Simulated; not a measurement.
# Hg6Si2O7, r2SCAN: a self-consistent calculation at fixed positions

Program: an electronic-structure code (development build), plane waves with its own PAW datasets. The cell is strained, with displaced atoms. It was generated, and needn't be a real material. It carries a charge of -2 e.

## Input

Lengths are in Å, energies in eV and positions fractional. Keys for the starting density, mixing and convergence are left out.

```yaml
crystal:
  lattice:
    - [5.834217, 3.755913, 0.028978]
    - [5.944072, -3.9241, 0.107733]
    - [2.15774, 0.025349, -5.555203]
  atoms:
    - { symbol: Hg, position: [0.12731, 0.120526, 0.979498] }
    - { symbol: Hg, position: [0.885371, 0.904302, 0.019675] }
    - { symbol: Hg, position: [0.354, 0.849358, 0.41944] }
    - { symbol: Hg, position: [0.12316, 0.649788, 0.593946] }
    - { symbol: Hg, position: [0.647762, 0.141302, 0.577176] }
    - { symbol: Hg, position: [0.870158, 0.323959, 0.447869] }
    - { symbol: Si, position: [0.63423, 0.662215, 0.898674] }
    - { symbol: Si, position: [0.331238, 0.386152, 0.116198] }
    - { symbol: O, position: [0.329782, 0.312124, 0.879811] }
    - { symbol: O, position: [0.70683, 0.692154, 0.159851] }
    - { symbol: O, position: [0.476499, 0.124743, 0.277856] }
    - { symbol: O, position: [0.863824, 0.55787, 0.728777] }
    - { symbol: O, position: [0.513107, 0.872666, 0.747058] }
    - { symbol: O, position: [0.160421, 0.486309, 0.270468] }
    - { symbol: O, position: [0.513433, 0.463947, 0.013299] }
kpoints:
  mp_grid: { grid: [3, 3, 3], shift: [0.0, 0.0, 0.0] }
magnetization:
  spin_polarized: false
scf:
  occupations: { method: fermi_dirac }
  lower_state_search: "off"
hamiltonian:
  pseudopotentials: { kind: paw }
  xc: r2scan
total_charge: -2
basis:
  ecutwfc: 500
```

## Result

- Free energy: -88200.1649 eV per cell, -5880.0110 eV per atom (its zero depends on the PAW datasets)
- Energy extrapolated to zero smearing: -88200.1388 eV per cell
- Valence electrons: 172
- k-points at the start of the run: 14
- Spin: not polarised

Electrons near each atom are the smooth valence density's integral over a sphere (radii in Å: Hg 1.40, Si 1.40, O 0.95). The spheres may overlap, only waves up to 11 Å⁻¹ are summed, and the values aren't ionic charges.

| Atom | Electrons |
|---|---|
| Hg 1 | 18.69 |
| Hg 2 | 18.69 |
| Hg 3 | 18.75 |
| Hg 4 | 18.89 |
| Hg 5 | 18.89 |
| Hg 6 | 18.86 |
| Si 7 | 6.32 |
| Si 8 | 9.00 |
| O 9 | 5.84 |
| O 10 | 5.69 |
| O 11 | 5.68 |
| O 12 | 5.89 |
| O 13 | 5.87 |
| O 14 | 6.10 |
| O 15 | 6.05 |

Long-wave Fourier components of the smooth valence density, as the integral over the cell of the density times exp(-iG·r), in electrons:

| h k l | d, Å | Re | Im |
|---|---|---|---|
| 0 1 0 | 6.402 | 14.5 | -2.21 |
| 1 0 0 | 6.202 | 11.4 | -0.68 |
| 0 0 1 | 5.579 | -12.5 | 2.24 |
| 1 1 0 | 5.512 | 1.44 | 3.98 |
| 1 1 1 | 4.869 | -23.5 | -0.12 |
| 1 0 1 | 4.675 | 6.80 | 0.33 |
| 0 1 1 | 4.661 | 11.4 | -2.36 |
| 0 1 -1 | 3.863 | 13.5 | 0.38 |
| 1 -1 0 | 3.838 | -21.1 | 1.77 |
| 1 0 -1 | 3.766 | 12.9 | -5.78 |
| 1 2 1 | 3.383 | -7.87 | 1.13 |
| 1 1 -1 | 3.373 | 4.60 | 2.96 |
| 1 2 0 | 3.359 | -0.60 | -7.25 |
| 2 1 1 | 3.327 | -11.0 | -0.51 |

This state isn't known to be the ground state.
